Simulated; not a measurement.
# ScInAg2, PBE0: a self-consistent calculation at fixed positions

Program: an electronic-structure code (development build), plane waves with its own PAW datasets. The cell is strained, with displaced atoms. It was generated, and needn't be a real material.

## Input

Lengths are in Å, energies in eV and positions fractional. Keys for the starting density, mixing and convergence are left out.

```yaml
crystal:
  lattice:
    - [-0.030104, 3.374891, 3.350944]
    - [3.342284, 0.000669, 3.320171]
    - [3.349583, 3.351417, -0.006631]
  atoms:
    - { symbol: Sc, position: [0.507883, 0.488409, 0.488815] }
    - { symbol: In, position: [0.987579, 0.027947, 0.984153] }
    - { symbol: Ag, position: [0.249058, 0.242109, 0.215318] }
    - { symbol: Ag, position: [0.759553, 0.755158, 0.732568] }
kpoints:
  mp_grid: { grid: [3, 3, 3], shift: [0, 0, 0] }
magnetization:
  spin_polarized: false
scf:
  occupations: { method: gaussian, width: 0.1756 }
hamiltonian:
  pseudopotentials: { kind: paw }
  xc: pbe0
basis:
  ecutwfc: 420
```

## Result

The hybrid ran on the mesh above. Its free energy and density were then corrected to a 5×5×5 mesh, by adding the change that a PBE run showed between the two meshes.

- Free energy: -22924.8127 eV per cell, -5731.2032 eV per atom (its zero depends on the PAW datasets)
- Valence electrons: 62
- k-points at the start of the run: 14
- Spin: not polarised

Electrons near each atom are the smooth valence density's integral over a sphere (radii in Å: Sc 1.40, In 1.40, Ag 1.40). The spheres may overlap, only waves up to 11 Å⁻¹ are summed, and the values aren't ionic charges.

| Atom | Electrons |
|---|---|
| Sc 1 | 9.42 |
| In 2 | 11.56 |
| Ag 3 | 18.23 |
| Ag 4 | 18.22 |

Long-wave Fourier components of the smooth valence density, as the integral over the cell of the density times exp(-iG·r), in electrons:

| h k l | d, Å | Re | Im |
|---|---|---|---|
| 1 0 0 | 3.905 | 2.61 | 1.07 |
| 0 0 1 | 3.869 | 3.20 | 0.65 |
| 1 1 1 | 3.859 | -2.06 | -1.23 |
| 0 1 0 | 3.858 | 2.73 | -2.14 |
| 1 0 1 | 3.363 | -11.9 | -2.11 |
| 0 1 1 | 3.361 | -11.7 | -4.32 |
| 1 1 0 | 3.339 | -12.1 | -0.14 |
| 1 -1 0 | 2.385 | 31.3 | 0.15 |
| 1 0 -1 | 2.382 | 31.1 | -4.63 |
| 2 1 1 | 2.378 | 31.0 | 3.08 |
| 1 1 2 | 2.369 | 29.9 | 7.52 |
| 0 1 -1 | 2.361 | 30.7 | -4.74 |
| 1 2 1 | 2.356 | 30.4 | 2.89 |
| 1 -1 -1 | 2.037 | 1.78 | 1.33 |

This state isn't known to be the ground state.
